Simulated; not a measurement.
# Be8B2, PBE: a self-consistent calculation at fixed positions

Program: an electronic-structure code (development build), plane waves with its own PAW datasets. The cell is strained, with displaced atoms. It was generated, and needn't be a real material.

## Input

Lengths are in Å, energies in eV and positions fractional. Keys for the starting density, mixing and convergence are left out.

```yaml
crystal:
  lattice:
    - [3.533911, -0.029557, -0.044054]
    - [-0.029557, 3.343762, -0.004742]
    - [-0.092187, -0.009924, 6.936117]
  atoms:
    - { symbol: Be, position: [0.009998, 0.984311, 0.011276] }
    - { symbol: Be, position: [0.492018, 0.486061, 0.003306] }
    - { symbol: Be, position: [0.010736, 0.492065, 0.483843] }
    - { symbol: Be, position: [0.49351, 0.011292, 0.513486] }
    - { symbol: B, position: [0.008952, 0.502414, 0.171841] }
    - { symbol: B, position: [0.487369, 0.983087, 0.82568] }
    - { symbol: Be, position: [0.0011, 0.001452, 0.295371] }
    - { symbol: Be, position: [0.516584, 0.499087, 0.299354] }
    - { symbol: Be, position: [0.497807, 0.496182, 0.691258] }
    - { symbol: Be, position: [0.002488, 0.994494, 0.691771] }
kpoints:
  mp_grid: { grid: [5, 5, 3], shift: [0.5, 0.0, 0.5] }
magnetization:
  spin_polarized: false
scf:
  occupations: { method: gaussian, width: 0.033 }
  lower_state_search: "off"
hamiltonian:
  pseudopotentials: { kind: paw }
  xc: pbe
basis:
  ecutwfc: 420
```

## Result

- Free energy: -1053.5598 eV per cell, -105.3560 eV per atom (its zero depends on the PAW datasets)
- Energy extrapolated to zero smearing: -1053.5595 eV per cell
- Valence electrons: 22
- k-points at the start of the run: 38
- Spin: not polarised

Electrons near each atom are the smooth valence density's integral over a sphere (radii in Å: Be 1.31, B 1.15). The spheres may overlap, only waves up to 11 Å⁻¹ are summed, and the values aren't ionic charges.

| Atom | Electrons |
|---|---|
| Be 1 | 2.34 |
| Be 2 | 2.29 |
| Be 3 | 2.42 |
| Be 4 | 2.43 |
| B 5 | 3.19 |
| B 6 | 3.07 |
| Be 7 | 2.65 |
| Be 8 | 2.44 |
| Be 9 | 2.58 |
| Be 10 | 2.40 |

Long-wave Fourier components of the smooth valence density, as its integral over the cell times exp(-iG·r), in electrons:

| h k l | d, Å | Re | Im |
|---|---|---|---|
| 0 0 1 | 6.934 | 0.35 | -0.22 |
| 1 0 0 | 3.533 | 0.02 | -0.40 |
| 0 0 2 | 3.467 | -1.32 | -0.35 |
| 0 1 0 | 3.343 | -0.02 | 0.11 |
| 1 0 -1 | 3.181 | -0.07 | 2.98 |
| 1 0 1 | 3.115 | 0.18 | -3.10 |
| 0 1 -1 | 3.015 | 0.12 | -2.47 |
| 0 1 1 | 3.008 | -0.14 | 2.85 |
| 1 0 -2 | 2.507 | 0.01 | 1.66 |
| 1 -1 0 | 2.450 | -0.75 | -0.07 |
| 1 0 2 | 2.443 | -0.03 | -1.56 |
| 0 1 -2 | 2.410 | 0.03 | -1.50 |
| 1 1 0 | 2.408 | -0.73 | -0.07 |
| 0 1 2 | 2.403 | -0.07 | 1.25 |

This state isn't known to be the ground state.
